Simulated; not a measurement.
# Co8Dy4, PBE: a self-consistent calculation at fixed positions

Program: an electronic-structure code (development build), plane waves with its own PAW datasets. The cell matches entry 1524188 of the Crystallography Open Database, at 1.017 times its volume per atom.

## Input

Lengths are in Å, energies in eV and positions fractional. Keys for the starting density, mixing and convergence are left out.

```yaml
crystal:
  lattice:
    - [3.61820882, 3.61820882, 7.23641765]
    - [7.23641765, 3.61820882, 3.61820882]
    - [3.61820882, 7.23641765, 3.61820882]
  atoms:
    - { symbol: Co, position: [0.3125, 0.3125, 0.3125] }
    - { symbol: Co, position: [0.8125, 0.8125, 0.8125] }
    - { symbol: Co, position: [0.0625, 0.5625, 0.0625] }
    - { symbol: Co, position: [0.5625, 0.0625, 0.5625] }
    - { symbol: Co, position: [0.0625, 0.5625, 0.5625] }
    - { symbol: Co, position: [0.5625, 0.0625, 0.0625] }
    - { symbol: Co, position: [0.0625, 0.0625, 0.5625] }
    - { symbol: Co, position: [0.5625, 0.5625, 0.0625] }
    - { symbol: Dy, position: [0.0, 0.0, 0.0] }
    - { symbol: Dy, position: [0.5, 0.5, 0.5] }
    - { symbol: Dy, position: [0.125, 0.125, 0.125] }
    - { symbol: Dy, position: [0.625, 0.625, 0.625] }
kpoints:
  mp_grid: { grid: [4, 4, 4], shift: [0.5, 0.5, 0.5] }
magnetization:
  spin_polarized: true
scf:
  occupations: { method: fermi_dirac, width: 0.024 }
hamiltonian:
  pseudopotentials: { kind: paw }
  xc: pbe
basis:
  ecutwfc: 420
```

## Result

- Free energy: -83432.3890 eV per cell, -6952.6991 eV per atom (its zero depends on the PAW datasets)
- Energy extrapolated to zero smearing: -83432.3601 eV per cell
- Valence electrons: 216
- k-points at the start of the run: 32 (the crystal's symmetry wasn't imposed)
- Spin: collinear

Electrons near each atom are the smooth valence density's integral over a sphere (radii in Å: Co 1.39, Dy 1.40). The spheres may overlap, only waves up to 11 Å⁻¹ are summed, and the values aren't ionic charges. The spin moments are the program's own, from other spheres that don't overlap.

| Atom | Electrons | Spin moment, μB |
|---|---|---|
| Co 1 | 16.74 | 1.25 |
| Co 2 | 16.74 | 1.25 |
| Co 3 | 16.74 | 1.27 |
| Co 4 | 16.74 | 1.27 |
| Co 5 | 16.74 | 1.27 |
| Co 6 | 16.74 | 1.27 |
| Co 7 | 16.74 | 1.27 |
| Co 8 | 16.74 | 1.27 |
| Dy 9 | 18.03 | 4.57 |
| Dy 10 | 18.03 | 4.57 |
| Dy 11 | 18.03 | 4.57 |
| Dy 12 | 18.03 | 4.57 |

Long-wave Fourier components of the smooth valence density, as its integral over the cell times exp(-iG·r), in electrons:

| h k l | d, Å | Re | Im |
|---|---|---|---|
| 0 1 1 | 4.178 | -10.2 | 10.2 |
| 1 0 1 | 4.178 | -10.2 | 10.2 |
| 1 1 0 | 4.178 | -10.2 | 10.2 |
| 2 2 2 | 4.178 | -10.2 | -10.2 |
| 1 0 -1 | 2.558 | 44.1 | 0.00 |
| 0 1 -1 | 2.558 | 44.1 | 0.00 |
| 1 -1 0 | 2.558 | 44.1 | 0.00 |
| 3 2 3 | 2.558 | 44.2 | 0.00 |
| 2 3 3 | 2.558 | 44.2 | 0.00 |
| 3 3 2 | 2.558 | 44.2 | 0.00 |
| 0 0 2 | 2.182 | 47.9 | -47.9 |
| 2 0 0 | 2.182 | 47.9 | -47.9 |
| 0 2 0 | 2.182 | 47.9 | -47.9 |
| 1 2 3 | 2.182 | 48.0 | 48.0 |

This state isn't known to be the ground state. An open f shell has many self-consistent states, and a run often ends in a higher one.
